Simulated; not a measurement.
# Au5K, PBEsol: a self-consistent calculation at fixed positions

Program: an electronic-structure code (development build), plane waves with its own PAW datasets. The cell is disordered. It was generated, and needn't be a real material.

## Input

Lengths are in Å, energies in eV and positions fractional. Keys for the starting density, mixing and convergence are left out.

```yaml
crystal:
  lattice:
    - [6.556985, 0.462548, 0.320177]
    - [-0.294753, 3.901995, -0.874972]
    - [-0.002982, 0.16785, 5.427362]
  atoms:
    - { symbol: Au, position: [0.464322, 0.857591, 0.238106] }
    - { symbol: Au, position: [0.423439, 0.264612, 0.902288] }
    - { symbol: Au, position: [0.76049, 0.400974, 0.257389] }
    - { symbol: Au, position: [0.260862, 0.684809, 0.637003] }
    - { symbol: Au, position: [0.05281, 0.944462, 0.29646] }
    - { symbol: K, position: [0.804025, 0.789947, 0.806431] }
kpoints:
  mp_grid: { grid: [3, 5, 4], shift: [0.5, 0.5, 0.5] }
magnetization:
  spin_polarized: false
scf:
  occupations: { method: fermi_dirac }
  lower_state_search: "off"
hamiltonian:
  pseudopotentials: { kind: paw }
  xc: pbesol
basis:
  ecutwfc: 420
```

## Result

- Free energy: -66550.2557 eV per cell, -11091.7093 eV per atom (its zero depends on the PAW datasets)
- Energy extrapolated to zero smearing: -66550.2210 eV per cell
- Valence electrons: 104
- k-points at the start of the run: 30
- Spin: not polarised

Electrons near each atom are the smooth valence density's integral over a sphere (radii in Å: Au 1.40, K 1.40). The spheres may overlap, only waves up to 11 Å⁻¹ are summed, and the values aren't ionic charges.

| Atom | Electrons |
|---|---|
| Au 1 | 17.86 |
| Au 2 | 17.82 |
| Au 3 | 17.80 |
| Au 4 | 17.80 |
| Au 5 | 17.77 |
| K 6 | 7.93 |

Long-wave Fourier components of the smooth valence density, as its integral over the cell times exp(-iG·r), in electrons:

| h k l | d, Å | Re | Im |
|---|---|---|---|
| 1 0 0 | 6.573 | -13.1 | -9.98 |
| 0 0 1 | 5.327 | 0.98 | -19.4 |
| 1 0 1 | 4.240 | 1.84 | 0.24 |
| 1 0 -1 | 4.044 | -30.0 | 12.6 |
| 0 1 0 | 3.938 | 5.26 | 12.5 |
| 0 1 -1 | 3.495 | 0.39 | -4.17 |
| 1 -1 0 | 3.387 | -7.13 | -15.4 |
| 1 1 0 | 3.369 | 16.6 | -2.92 |
| 2 0 0 | 3.286 | -0.69 | 14.8 |
| 1 -1 1 | 3.135 | 4.07 | -0.26 |
| 1 1 -1 | 3.040 | 15.9 | 17.5 |
| 0 1 1 | 2.916 | 0.46 | -25.5 |
| 2 0 1 | 2.859 | 0.31 | -5.82 |
| 2 0 -1 | 2.739 | 18.6 | 24.3 |

This state isn't known to be the ground state.
